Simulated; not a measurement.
# GdZn, a composed functional: a self-consistent calculation at fixed positions

Program: an electronic-structure code (development build), plane waves with its own PAW datasets. The cell is a known structure type with other elements put in, at an estimated volume. It was generated, and needn't be a real material.

## Input

Lengths are in Å, energies in eV and positions fractional. Keys for the starting density, mixing and convergence are left out.

```yaml
crystal:
  lattice:
    - [3.413792, 0.0, 0.0]
    - [0.0, 3.413792, 0.0]
    - [0.0, 0.0, 3.413792]
  atoms:
    - { symbol: Gd, position: [0.0, 0.0, 0.0] }
    - { symbol: Zn, position: [0.5, 0.5, 0.5] }
kpoints:
  mp_grid: { grid: [5, 5, 5], shift: [0.0, 0.0, 0.0] }
magnetization:
  spin_polarized: false
scf:
  occupations: { method: gaussian, width: 0.0521 }
  lower_state_search: "off"
hamiltonian:
  pseudopotentials: { kind: paw }
  xc: { exchange: { rpw86: 0.75, slater: 0.25 }, correlation: pbe }
basis:
  ecutwfc: 420
```

## Result

- Free energy: -12617.9564 eV per cell, -6308.9782 eV per atom (its zero depends on the PAW datasets)
- Energy extrapolated to zero smearing: -12617.9325 eV per cell
- Valence electrons: 30
- k-points at the start of the run: 10
- Spin: not polarised

Electrons near each atom are the smooth valence density's integral over a sphere (radii in Å: Gd 1.40, Zn 1.40). The spheres may overlap, only waves up to 11 Å⁻¹ are summed, and the values aren't ionic charges.

| Atom | Electrons |
|---|---|
| Gd 1 | 15.95 |
| Zn 2 | 11.44 |

Long-wave Fourier components of the smooth valence density, as its integral over the cell times exp(-iG·r), in electrons:

| h k l | d, Å | Re | Im |
|---|---|---|---|
| 0 0 1 | 3.414 | 2.58 | 0.00 |
| 0 1 0 | 3.414 | 2.58 | 0.00 |
| 1 0 0 | 3.414 | 2.58 | 0.00 |
| 0 1 1 | 2.414 | 15.8 | 0.00 |
| 0 1 -1 | 2.414 | 15.8 | 0.00 |
| 1 0 1 | 2.414 | 15.8 | 0.00 |
| 1 0 -1 | 2.414 | 15.8 | 0.00 |
| 1 1 0 | 2.414 | 15.8 | 0.00 |
| 1 -1 0 | 2.414 | 15.8 | 0.00 |
| 1 1 1 | 1.971 | 0.31 | 0.00 |
| 1 1 -1 | 1.971 | 0.31 | 0.00 |
| 1 -1 1 | 1.971 | 0.31 | 0.00 |
| 1 -1 -1 | 1.971 | 0.31 | 0.00 |
| 0 0 2 | 1.707 | 10.4 | 0.00 |

This state isn't known to be the ground state.
